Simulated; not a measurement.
# LuBr6IrBa2, r2SCAN: a self-consistent calculation at fixed positions

Program: an electronic-structure code (development build), plane waves with its own PAW datasets. The cell is a known structure type with other elements put in, at an estimated volume. It was generated, and needn't be a real material.

## Input

Lengths are in Å, energies in eV and positions fractional. Keys for the starting density, mixing and convergence are left out.

```yaml
crystal:
  lattice:
    - [0.0, 5.11782, 5.11782]
    - [5.11782, 0.0, 5.11782]
    - [5.11782, 5.11782, 0.0]
  atoms:
    - { symbol: Lu, position: [0.0, 0.0, 0.0] }
    - { symbol: Br, position: [0.7369, 0.2631, 0.2631] }
    - { symbol: Br, position: [0.2631, 0.7369, 0.2631] }
    - { symbol: Br, position: [0.2631, 0.7369, 0.7369] }
    - { symbol: Br, position: [0.7369, 0.2631, 0.7369] }
    - { symbol: Br, position: [0.2631, 0.2631, 0.7369] }
    - { symbol: Br, position: [0.7369, 0.7369, 0.2631] }
    - { symbol: Ir, position: [0.5, 0.5, 0.5] }
    - { symbol: Ba, position: [0.25, 0.25, 0.25] }
    - { symbol: Ba, position: [0.75, 0.75, 0.75] }
kpoints:
  mp_grid: { grid: [3, 3, 3], shift: [0.0, 0.0, 0.0] }
magnetization:
  spin_polarized: false
scf:
  occupations: { method: gaussian, width: 0.0165 }
  lower_state_search: "off"
hamiltonian:
  pseudopotentials: { kind: paw }
  xc: r2scan
basis:
  ecutwfc: 500
```

## Result

- Free energy: -55389.0164 eV per cell, -5538.9016 eV per atom (its zero depends on the PAW datasets)
- Energy extrapolated to zero smearing: -55389.0148 eV per cell
- Valence electrons: 104
- k-points at the start of the run: 4
- Spin: not polarised

Electrons near each atom are the smooth valence density's integral over a sphere (radii in Å: Lu 1.40, Br 1.40, Ir 1.40, Ba 1.40). The spheres may overlap, only waves up to 11 Å⁻¹ are summed, and the values aren't ionic charges.

| Atom | Electrons |
|---|---|
| Lu 1 | 23.05 |
| Br 2 | 6.34 |
| Br 3 | 6.34 |
| Br 4 | 6.34 |
| Br 5 | 6.34 |
| Br 6 | 6.34 |
| Br 7 | 6.34 |
| Ir 8 | 16.55 |
| Ba 9 | 7.30 |
| Ba 10 | 7.30 |

Long-wave Fourier components of the smooth valence density, as its integral over the cell times exp(-iG·r), in electrons:

| h k l | d, Å | Re | Im |
|---|---|---|---|
| 0 0 1 | 5.910 | 4.70 | 0.00 |
| 0 1 0 | 5.910 | 4.70 | 0.00 |
| 1 0 0 | 5.910 | 4.70 | 0.00 |
| 1 1 1 | 5.910 | 4.70 | 0.00 |
| 0 1 1 | 5.118 | 33.2 | 0.00 |
| 1 0 1 | 5.118 | 33.2 | 0.00 |
| 1 1 0 | 5.118 | 33.2 | 0.00 |
| 0 1 -1 | 3.619 | 32.2 | 0.00 |
| 1 0 -1 | 3.619 | 32.2 | 0.00 |
| 1 1 2 | 3.619 | 32.2 | 0.00 |
| 1 2 1 | 3.619 | 32.2 | 0.00 |
| 1 -1 0 | 3.619 | 32.2 | 0.00 |
| 2 1 1 | 3.619 | 32.2 | 0.00 |
| 0 1 2 | 3.086 | 7.52 | 0.00 |

This state isn't known to be the ground state.
